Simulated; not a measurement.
# I2La2, r2SCAN: a self-consistent calculation at fixed positions

Program: an electronic-structure code (development build), plane waves with its own PAW datasets. The cell is disordered. It was generated, and needn't be a real material.

## Input

Lengths are in Å, energies in eV and positions fractional. Keys for the starting density, mixing and convergence are left out.

```yaml
crystal:
  lattice:
    - [4.446153, -1.345741, 1.352056]
    - [0.542103, 5.898351, -0.064166]
    - [-2.909088, 0.088788, 4.387074]
  atoms:
    - { symbol: I, position: [0.446256, 0.088508, 0.060062] }
    - { symbol: I, position: [0.434216, 0.579105, 0.600469] }
    - { symbol: La, position: [0.016905, 0.455071, 0.990411] }
    - { symbol: La, position: [0.027818, 0.95895, 0.44894] }
kpoints:
  mp_grid: { grid: [4, 3, 4], shift: [0.0, 0.0, 0.0] }
magnetization:
  spin_polarized: false
scf:
  occupations: { method: methfessel_paxton, width: 0.0375 }
  lower_state_search: "off"
hamiltonian:
  pseudopotentials: { kind: paw }
  xc: r2scan
basis:
  ecutwfc: 500
```

## Result

- Free energy: -27589.1868 eV per cell, -6897.2967 eV per atom (its zero depends on the PAW datasets)
- Energy extrapolated to zero smearing: -27589.1868 eV per cell
- Valence electrons: 56
- k-points at the start of the run: 26
- Spin: not polarised

Electrons near each atom are the smooth valence density's integral over a sphere (radii in Å: I 1.40, La 1.40). The spheres may overlap, only waves up to 11 Å⁻¹ are summed, and the values aren't ionic charges.

| Atom | Electrons |
|---|---|
| I 1 | 15.19 |
| I 2 | 15.18 |
| La 3 | 8.25 |
| La 4 | 8.23 |

Long-wave Fourier components of the smooth valence density, as its integral over the cell times exp(-iG·r), in electrons:

| h k l | d, Å | Re | Im |
|---|---|---|---|
| 0 1 0 | 5.777 | -0.39 | -0.95 |
| 0 0 1 | 5.027 | 2.06 | 1.19 |
| 1 0 0 | 4.535 | -11.2 | -11.6 |
| 1 -1 0 | 4.015 | -0.26 | -0.11 |
| 0 1 -1 | 4.004 | 12.8 | -1.52 |
| 1 0 -1 | 4.003 | -2.48 | 4.46 |
| 0 1 1 | 3.612 | 2.67 | -24.4 |
| 1 -1 -1 | 3.472 | -11.6 | -16.6 |
| 1 1 0 | 3.242 | 0.28 | 1.01 |
| 1 1 -1 | 3.135 | -27.8 | -6.64 |
| 1 0 1 | 2.962 | -0.18 | -2.50 |
| 0 2 0 | 2.889 | 15.9 | -13.3 |
| 1 -1 1 | 2.884 | -25.1 | -5.93 |
| 1 -2 0 | 2.718 | 2.29 | -22.3 |

This state isn't known to be the ground state.
